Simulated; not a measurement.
# O4Au2RbNa4, r2SCAN: a self-consistent calculation at fixed positions

Program: an electronic-structure code (development build), plane waves with its own PAW datasets. The cell is a crystal's, with a point defect. It was generated, and needn't be a real material.

## Input

Lengths are in Å, energies in eV and positions fractional. Keys for the starting density, mixing and convergence are left out.

```yaml
crystal:
  lattice:
    - [9.981431, -0.251935, -0.234298]
    - [-0.141866, 5.801343, -0.157731]
    - [-0.096442, -0.115298, 4.270918]
  atoms:
    - { symbol: O, position: [0.673953, 0.302352, 0.50776] }
    - { symbol: O, position: [0.364559, 0.707323, 0.488223] }
    - { symbol: O, position: [0.163477, 0.241471, 0.995948] }
    - { symbol: O, position: [0.838762, 0.820403, 0.986967] }
    - { symbol: Au, position: [0.500486, 0.517488, 0.477612] }
    - { symbol: Au, position: [0.019677, 0.041286, 0.96763] }
    - { symbol: Rb, position: [0.002773, 0.522388, 0.47127] }
    - { symbol: Na, position: [0.757122, 0.426147, 0.99868] }
    - { symbol: Na, position: [0.262056, 0.533398, 0.984724] }
    - { symbol: Na, position: [0.233493, 0.055407, 0.488174] }
    - { symbol: Na, position: [0.771909, 0.910665, 0.492806] }
kpoints:
  mp_grid: { grid: [2, 3, 4], shift: [0.5, 0.0, 0.0] }
magnetization:
  spin_polarized: false
scf:
  occupations: { method: fermi_dirac }
  lower_state_search: "off"
hamiltonian:
  pseudopotentials: { kind: paw }
  xc: r2scan
basis:
  ecutwfc: 500
```

## Result

- Free energy: -37832.3503 eV per cell, -3439.3046 eV per atom (its zero depends on the PAW datasets)
- Energy extrapolated to zero smearing: -37832.2286 eV per cell
- Valence electrons: 107
- k-points at the start of the run: 12
- Spin: not polarised

Electrons near each atom are the smooth valence density's integral over a sphere (radii in Å: O 0.95, Au 1.40, Rb 1.40, Na 1.40). The spheres may overlap, only waves up to 11 Å⁻¹ are summed, and the values aren't ionic charges.

| Atom | Electrons |
|---|---|
| O 1 | 5.48 |
| O 2 | 5.69 |
| O 3 | 5.79 |
| O 4 | 5.55 |
| Au 5 | 18.14 |
| Au 6 | 18.27 |
| Rb 7 | 7.47 |
| Na 8 | 8.30 |
| Na 9 | 8.58 |
| Na 10 | 8.23 |
| Na 11 | 8.32 |

Long-wave Fourier components of the smooth valence density, as its integral over the cell times exp(-iG·r), in electrons:

| h k l | d, Å | Re | Im |
|---|---|---|---|
| 1 0 0 | 9.964 | 9.31 | -1.43 |
| 0 1 0 | 5.789 | -8.47 | -2.29 |
| 1 -1 0 | 5.122 | 32.3 | 5.51 |
| 2 0 0 | 4.982 | -2.12 | -0.73 |
| 1 1 0 | 4.897 | 26.8 | -6.58 |
| 0 0 1 | 4.263 | -5.69 | 0.22 |
| 1 0 -1 | 3.989 | 31.8 | -6.53 |
| 2 -1 0 | 3.876 | 15.1 | -4.47 |
| 1 0 1 | 3.853 | 31.2 | 1.74 |
| 2 1 0 | 3.683 | -24.7 | -0.84 |
| 0 1 -1 | 3.528 | 8.60 | -13.0 |
| 0 1 1 | 3.344 | 10.1 | -4.86 |
| 1 1 -1 | 3.334 | -2.49 | -2.06 |
| 3 0 0 | 3.321 | -1.32 | -7.78 |

This state isn't known to be the ground state.
